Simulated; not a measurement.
# Mo2Cl12K4Al2Ag2Te4, revPBE: a self-consistent calculation at fixed positions

Program: an electronic-structure code (development build), plane waves with its own PAW datasets. The cell is a stack of two films. It was generated, and needn't be a real material.

## Input

Lengths are in Å, energies in eV and positions fractional. Keys for the starting density, mixing and convergence are left out.

```yaml
crystal:
  lattice:
    - [7.028738, -0.105527, -0.005279]
    - [3.099405, -5.959875, -0.066636]
    - [-0.012704, 0.189749, 17.224555]
  atoms:
    - { symbol: Mo, position: [0.154496, 0.291177, 0.161679] }
    - { symbol: Mo, position: [0.500295, 0.645063, 0.488945] }
    - { symbol: Cl, position: [0.500731, 0.100794, 0.233606] }
    - { symbol: Cl, position: [0.805344, 0.465844, 0.570076] }
    - { symbol: Cl, position: [6.3e-05, 0.62019, 0.244434] }
    - { symbol: Cl, position: [0.352732, 0.940011, 0.566153] }
    - { symbol: Cl, position: [0.874865, 0.452417, 0.080097] }
    - { symbol: Cl, position: [0.184497, 0.808548, 0.410649] }
    - { symbol: Cl, position: [0.338527, 0.976747, 0.089044] }
    - { symbol: Cl, position: [0.674404, 0.304248, 0.409433] }
    - { symbol: Cl, position: [0.327302, 0.438757, 0.089052] }
    - { symbol: Cl, position: [0.6529, 0.77202, 0.413863] }
    - { symbol: Cl, position: [0.0375, 0.13515, 0.242351] }
    - { symbol: Cl, position: [0.349413, 0.454767, 0.57173] }
    - { symbol: K, position: [0.496719, 0.628336, 0.252783] }
    - { symbol: K, position: [0.820878, 0.980317, 0.577752] }
    - { symbol: K, position: [0.846726, 0.962893, 0.079969] }
    - { symbol: K, position: [0.160463, 0.290315, 0.406188] }
    - { symbol: Al, position: [0.783488, 0.483926, 0.891388] }
    - { symbol: Al, position: [0.146348, 0.81768, 0.814921] }
    - { symbol: Ag, position: [0.549824, 0.088065, 0.734699] }
    - { symbol: Ag, position: [0.402913, 0.159886, 0.975785] }
    - { symbol: Te, position: [0.477124, 0.379017, 0.852707] }
    - { symbol: Te, position: [0.076634, 0.082437, 0.941032] }
    - { symbol: Te, position: [0.244179, 0.996507, 0.6947] }
    - { symbol: Te, position: [0.876782, 0.694137, 0.775417] }
kpoints:
  mp_grid: { grid: [3, 3, 1], shift: [0.0, 0.0, 0.5] }
magnetization:
  spin_polarized: false
scf:
  occupations: { method: fermi_dirac, width: 0.0305 }
  lower_state_search: "off"
hamiltonian:
  pseudopotentials: { kind: paw }
  xc: revpbe
basis:
  ecutwfc: 420
```

## Result

- Free energy: -73307.2483 eV per cell, -2819.5096 eV per atom (its zero depends on the PAW datasets)
- Energy extrapolated to zero smearing: -73307.2067 eV per cell
- Valence electrons: 256
- k-points at the start of the run: 5
- Spin: not polarised

Electrons near each atom are the smooth valence density's integral over a sphere (radii in Å: Mo 1.40, Cl 1.28, K 1.40, Al 1.40, Ag 1.40, Te 1.40). The spheres may overlap, only waves up to 11 Å⁻¹ are summed, and the values aren't ionic charges.

| Atom | Electrons |
|---|---|
| Mo 1 | 13.15 |
| Mo 2 | 13.06 |
| Cl 3 | 6.26 |
| Cl 4 | 6.27 |
| Cl 5 | 6.27 |
| Cl 6 | 6.53 |
| Cl 7 | 6.33 |
| Cl 8 | 6.28 |
| Cl 9 | 6.41 |
| Cl 10 | 6.27 |
| Cl 11 | 6.37 |
| Cl 12 | 6.44 |
| Cl 13 | 6.41 |
| Cl 14 | 6.24 |
| K 15 | 7.80 |
| K 16 | 7.81 |
| K 17 | 7.82 |
| K 18 | 7.80 |
| Al 19 | 1.86 |
| Al 20 | 2.06 |
| Ag 21 | 18.15 |
| Ag 22 | 18.11 |
| Te 23 | 14.18 |
| Te 24 | 14.24 |
| Te 25 | 14.28 |
| Te 26 | 14.22 |

Long-wave Fourier components of the smooth valence density, as its integral over the cell times exp(-iG·r), in electrons:

| h k l | d, Å | Re | Im |
|---|---|---|---|
| 0 0 1 | 17.221 | 10.1 | 14.7 |
| 0 0 2 | 8.611 | 1.33 | -6.81 |
| 1 0 0 | 6.187 | -25.5 | -26.8 |
| 0 1 0 | 5.912 | 24.6 | -28.0 |
| 1 1 0 | 5.894 | -25.8 | -7.13 |
| 1 0 1 | 5.839 | 3.30 | -34.0 |
| 1 0 -1 | 5.806 | 21.0 | 1.75 |
| 0 0 3 | 5.740 | -12.2 | -13.7 |
| 0 1 -1 | 5.629 | 16.2 | -61.7 |
| 1 1 -1 | 5.600 | -1.21 | 18.5 |
| 1 1 1 | 5.554 | -38.8 | 15.2 |
| 0 1 1 | 5.554 | 11.1 | -14.5 |
| 1 0 2 | 5.046 | -13.9 | -17.3 |
| 1 0 -2 | 5.003 | -0.21 | 1.48 |

This state isn't known to be the ground state.
